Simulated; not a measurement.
# Cs2Zr2Cu2S6, a composed functional: a self-consistent calculation at fixed positions

Program: an electronic-structure code (development build), plane waves with its own PAW datasets. The cell is a known structure type with other elements put in, at an estimated volume. It was generated, and needn't be a real material.

## Input

Lengths are in Å, energies in eV and positions fractional. Keys for the starting density, mixing and convergence are left out.

```yaml
crystal:
  lattice:
    - [3.738087, 0.0, 0.0]
    - [1.869044, -7.585836, 0.0]
    - [0.0, 0.0, -9.783387]
  atoms:
    - { symbol: Cs, position: [0.74457, 0.51086, 0.75] }
    - { symbol: Cs, position: [0.25543, 0.48914, 0.25] }
    - { symbol: Zr, position: [0.0, 0.0, 0.0] }
    - { symbol: Zr, position: [0.0, 0.0, 0.5] }
    - { symbol: Cu, position: [0.46521, 0.06958, 0.75] }
    - { symbol: Cu, position: [0.53479, 0.93042, 0.25] }
    - { symbol: S, position: [0.38538, 0.22924, 0.9511] }
    - { symbol: S, position: [0.61462, 0.77076, 0.4511] }
    - { symbol: S, position: [0.61462, 0.77076, 0.0489] }
    - { symbol: S, position: [0.38538, 0.22924, 0.5489] }
    - { symbol: S, position: [0.05833, 0.88334, 0.75] }
    - { symbol: S, position: [0.94167, 0.11666, 0.25] }
kpoints:
  mp_grid: { grid: [5, 3, 2], shift: [0.5, 0.5, 0.0] }
magnetization:
  spin_polarized: false
scf:
  occupations: { method: methfessel_paxton, width: 0.2849 }
  lower_state_search: "off"
hamiltonian:
  pseudopotentials: { kind: paw }
  xc: { exchange: r2scan, correlation: pbe }
basis:
  ecutwfc: 500
```

## Result

- Free energy: -38475.1465 eV per cell, -3206.2622 eV per atom (its zero depends on the PAW datasets)
- Energy extrapolated to zero smearing: -38475.1467 eV per cell
- Valence electrons: 116
- k-points at the start of the run: 16
- Spin: not polarised

Electrons near each atom are the smooth valence density's integral over a sphere (radii in Å: Cs 1.40, Zr 1.40, Cu 1.40, S 1.32). The spheres may overlap, only waves up to 11 Å⁻¹ are summed, and the values aren't ionic charges.

| Atom | Electrons |
|---|---|
| Cs 1 | 6.72 |
| Cs 2 | 6.72 |
| Zr 3 | 9.90 |
| Zr 4 | 9.90 |
| Cu 5 | 18.82 |
| Cu 6 | 18.82 |
| S 7 | 5.48 |
| S 8 | 5.48 |
| S 9 | 5.48 |
| S 10 | 5.48 |
| S 11 | 5.54 |
| S 12 | 5.54 |

Long-wave Fourier components of the smooth valence density, as its integral over the cell times exp(-iG·r), in electrons:

| h k l | d, Å | Re | Im |
|---|---|---|---|
| 0 1 0 | 7.586 | 49.6 | 0.00 |
| 0 1 1 | 5.995 | 13.3 | 0.00 |
| 0 1 -1 | 5.995 | -13.3 | 0.00 |
| 0 0 2 | 4.892 | -22.2 | 0.00 |
| 0 1 2 | 4.111 | -8.59 | 0.00 |
| 0 1 -2 | 4.111 | -8.59 | 0.00 |
| 0 2 0 | 3.793 | 30.1 | 0.00 |
| 1 0 0 | 3.630 | -20.9 | 0.00 |
| 1 1 0 | 3.630 | -20.9 | 0.00 |
| 0 2 1 | 3.536 | 19.2 | 0.00 |
| 0 2 -1 | 3.536 | -19.2 | 0.00 |
| 1 0 1 | 3.403 | 4.05 | 0.00 |
| 1 0 -1 | 3.403 | -4.05 | 0.00 |
| 1 1 1 | 3.403 | -4.05 | 0.00 |

This state isn't known to be the ground state.
